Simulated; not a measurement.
# Tb4, a composed functional: a self-consistent calculation at fixed positions

Program: an electronic-structure code (development build), plane waves with its own PAW datasets. The cell is disordered. It was generated, and needn't be a real material.

## Input

Lengths are in Å, energies in eV and positions fractional. Keys for the starting density, mixing and convergence are left out.

```yaml
crystal:
  lattice:
    - [5.732053, -0.448159, 0.169264]
    - [0.636674, 5.175679, 0.141071]
    - [0.261577, 0.965766, 4.50796]
  atoms:
    - { symbol: Tb, position: [0.208326, 0.307446, 0.082058] }
    - { symbol: Tb, position: [0.565159, 0.110944, 0.60279] }
    - { symbol: Tb, position: [0.075307, 0.735547, 0.486072] }
    - { symbol: Tb, position: [0.701414, 0.589322, 0.061591] }
kpoints:
  mp_grid: { grid: [3, 4, 4], shift: [0.0, 0.0, 0.5] }
magnetization:
  spin_polarized: false
scf:
  occupations: { method: cold, width: 0.0717 }
hamiltonian:
  pseudopotentials: { kind: paw }
  xc: { exchange: r2scan, correlation: pbe }
basis:
  ecutwfc: 500
```

## Result

- Free energy: -39797.2173 eV per cell, -9949.3043 eV per atom (its zero depends on the PAW datasets)
- Energy extrapolated to zero smearing: -39797.2144 eV per cell
- Valence electrons: 76
- k-points at the start of the run: 24
- Spin: not polarised

Electrons near each atom are the smooth valence density's integral over a sphere (radii in Å: Tb 1.40). The spheres may overlap, only waves up to 11 Å⁻¹ are summed, and the values aren't ionic charges.

| Atom | Electrons |
|---|---|
| Tb 1 | 16.90 |
| Tb 2 | 16.81 |
| Tb 3 | 16.81 |
| Tb 4 | 16.88 |

Long-wave Fourier components of the smooth valence density, as its integral over the cell times exp(-iG·r), in electrons:

| h k l | d, Å | Re | Im |
|---|---|---|---|
| 1 0 0 | 5.736 | -1.11 | -1.12 |
| 0 1 0 | 5.061 | -8.15 | -0.78 |
| 0 0 1 | 4.474 | 0.04 | -5.23 |
| 1 1 0 | 3.852 | -17.9 | 12.9 |
| 0 1 1 | 3.837 | -19.0 | 2.26 |
| 1 -1 0 | 3.741 | 1.05 | -15.8 |
| 1 0 1 | 3.635 | -7.87 | -6.01 |
| 1 0 -1 | 3.429 | 2.40 | 10.3 |
| 1 1 1 | 3.303 | -23.2 | -26.6 |
| 1 -1 -1 | 3.086 | 30.1 | 25.6 |
| 0 1 -1 | 3.014 | -20.8 | -20.3 |
| 2 0 0 | 2.868 | -4.49 | -29.0 |
| 1 -1 1 | 2.693 | 29.9 | -2.54 |
| 1 1 -1 | 2.643 | -3.57 | -28.3 |

This state isn't known to be the ground state.
